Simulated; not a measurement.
# Ba3V2O8, PBE: a self-consistent calculation at fixed positions

Program: an electronic-structure code (development build), plane waves with its own PAW datasets. The cell matches entry 9008192 of the Crystallography Open Database, at 1.008 times its volume per atom.

## Input

Lengths are in Å, energies in eV and positions fractional. Keys for the starting density, mixing and convergence are left out.

```yaml
crystal:
  lattice:
    - [2.124133, -2.266724, -4.871631]
    - [0.0, 3.106437, -4.871631]
    - [5.733854, 2.266724, 4.871631]
  atoms:
    - { symbol: Ba, position: [0.0, 0.0, 0.0] }
    - { symbol: Ba, position: [0.20525, 0.20525, 0.61575] }
    - { symbol: Ba, position: [0.79475, 0.79475, 0.38425] }
    - { symbol: V, position: [0.40758, 0.40758, 0.22274] }
    - { symbol: V, position: [0.59242, 0.59242, 0.77726] }
    - { symbol: O, position: [0.3278, 0.3278, 0.9834] }
    - { symbol: O, position: [0.6722, 0.6722, 0.0166] }
    - { symbol: O, position: [0.2735, 0.2735, 0.3036] }
    - { symbol: O, position: [0.7566, 0.2735, 0.3036] }
    - { symbol: O, position: [0.2735, 0.7566, 0.3036] }
    - { symbol: O, position: [0.7265, 0.7265, 0.6964] }
    - { symbol: O, position: [0.7265, 0.2434, 0.6964] }
    - { symbol: O, position: [0.2434, 0.7265, 0.6964] }
kpoints:
  mp_grid: { grid: [4, 4, 3], shift: [0.5, 0.5, 0.0] }
magnetization:
  spin_polarized: false
scf:
  occupations: { method: fermi_dirac }
  lower_state_search: "off"
hamiltonian:
  pseudopotentials: { kind: paw }
  xc: pbe
basis:
  ecutwfc: 420
```

## Result

- Free energy: -28230.7797 eV per cell, -2171.5984 eV per atom (its zero depends on the PAW datasets)
- Energy extrapolated to zero smearing: -28230.7797 eV per cell
- Valence electrons: 104
- k-points at the start of the run: 16
- Spin: not polarised

Electrons near each atom are the smooth valence density's integral over a sphere (radii in Å: Ba 1.40, V 1.40, O 0.95). The spheres may overlap, only waves up to 11 Å⁻¹ are summed, and the values aren't ionic charges.

| Atom | Electrons |
|---|---|
| Ba 1 | 7.35 |
| Ba 2 | 7.37 |
| Ba 3 | 7.37 |
| V 4 | 14.94 |
| V 5 | 14.94 |
| O 6 | 5.69 |
| O 7 | 5.69 |
| O 8 | 5.72 |
| O 9 | 5.72 |
| O 10 | 5.72 |
| O 11 | 5.72 |
| O 12 | 5.72 |
| O 13 | 5.72 |

Long-wave Fourier components of the smooth valence density, as its integral over the cell times exp(-iG·r), in electrons:

| h k l | d, Å | Re | Im |
|---|---|---|---|
| 0 0 1 | 7.115 | 0.10 | 0.00 |
| 1 0 0 | 4.872 | -15.7 | 0.00 |
| 1 1 -1 | 4.872 | -15.7 | 0.00 |
| 0 1 0 | 4.872 | -15.7 | 0.00 |
| 1 0 -1 | 4.530 | 8.91 | 0.00 |
| 0 1 -1 | 4.530 | 8.91 | 0.00 |
| 1 1 0 | 4.530 | 8.91 | 0.00 |
| 1 0 1 | 3.650 | -16.1 | 0.00 |
| 1 1 -2 | 3.650 | -16.1 | 0.00 |
| 0 1 1 | 3.650 | -16.1 | 0.00 |
| 0 0 2 | 3.557 | -25.1 | 0.00 |
| 1 0 -2 | 3.248 | 18.4 | 0.00 |
| 0 1 -2 | 3.248 | 18.4 | 0.00 |
| 1 1 1 | 3.248 | 18.4 | 0.00 |

This state isn't known to be the ground state.
